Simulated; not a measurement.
# Ba2I2F2, PBE: a self-consistent calculation at fixed positions

Program: an electronic-structure code (development build), plane waves with its own PAW datasets. The cell is strained, with displaced atoms. It was generated, and needn't be a real material.

## Input

Lengths are in Å, energies in eV and positions fractional. Keys for the starting density, mixing and convergence are left out.

```yaml
crystal:
  lattice:
    - [4.60215, 0.067569, -0.00439]
    - [0.067569, 4.596883, 0.20382]
    - [-0.00751, 0.348692, 7.89751]
  atoms:
    - { symbol: Ba, position: [0.238363, 0.231201, 0.139138] }
    - { symbol: Ba, position: [0.76473, 0.740965, 0.839697] }
    - { symbol: I, position: [0.156302, 0.2549, 0.63131] }
    - { symbol: I, position: [0.764938, 0.749926, 0.371028] }
    - { symbol: F, position: [0.754252, 0.245583, 0.995415] }
    - { symbol: F, position: [0.212813, 0.761157, 0.979131] }
kpoints:
  mp_grid: { grid: [4, 4, 3], shift: [0.0, 0.5, 0.0] }
magnetization:
  spin_polarized: false
scf:
  occupations: { method: fermi_dirac }
  lower_state_search: "off"
hamiltonian:
  pseudopotentials: { kind: paw }
  xc: pbe
basis:
  ecutwfc: 420
```

## Result

- Free energy: -28552.4293 eV per cell, -4758.7382 eV per atom (its zero depends on the PAW datasets)
- Energy extrapolated to zero smearing: -28552.4293 eV per cell
- Valence electrons: 68
- k-points at the start of the run: 24
- Spin: not polarised

Electrons near each atom are the smooth valence density's integral over a sphere (radii in Å: Ba 1.40, I 1.40, F 0.96). The spheres may overlap, only waves up to 11 Å⁻¹ are summed, and the values aren't ionic charges.

| Atom | Electrons |
|---|---|
| Ba 1 | 7.37 |
| Ba 2 | 7.42 |
| I 3 | 15.17 |
| I 4 | 15.15 |
| F 5 | 6.73 |
| F 6 | 6.73 |

Long-wave Fourier components of the smooth valence density, as the integral over the cell of the density times exp(-iG·r), in electrons:

| h k l | d, Å | Re | Im |
|---|---|---|---|
| 0 0 1 | 7.874 | 1.76 | 1.91 |
| 1 0 0 | 4.601 | 11.4 | 2.39 |
| 0 1 0 | 4.582 | 0.62 | 0.03 |
| 0 1 1 | 4.122 | 10.4 | -1.73 |
| 1 0 -1 | 3.979 | -12.3 | -6.40 |
| 1 0 1 | 3.966 | 5.59 | 2.73 |
| 0 0 2 | 3.937 | 7.27 | 1.58 |
| 0 1 -1 | 3.816 | -8.18 | 0.20 |
| 1 1 0 | 3.296 | -16.7 | -4.45 |
| 1 -1 0 | 3.200 | 15.8 | 3.08 |
| 0 1 2 | 3.126 | -28.5 | -1.03 |
| 1 1 1 | 3.108 | 24.0 | 5.17 |
| 1 -1 -1 | 3.033 | -14.8 | -3.25 |
| 1 0 -2 | 2.997 | 24.5 | 3.89 |

This state isn't known to be the ground state.
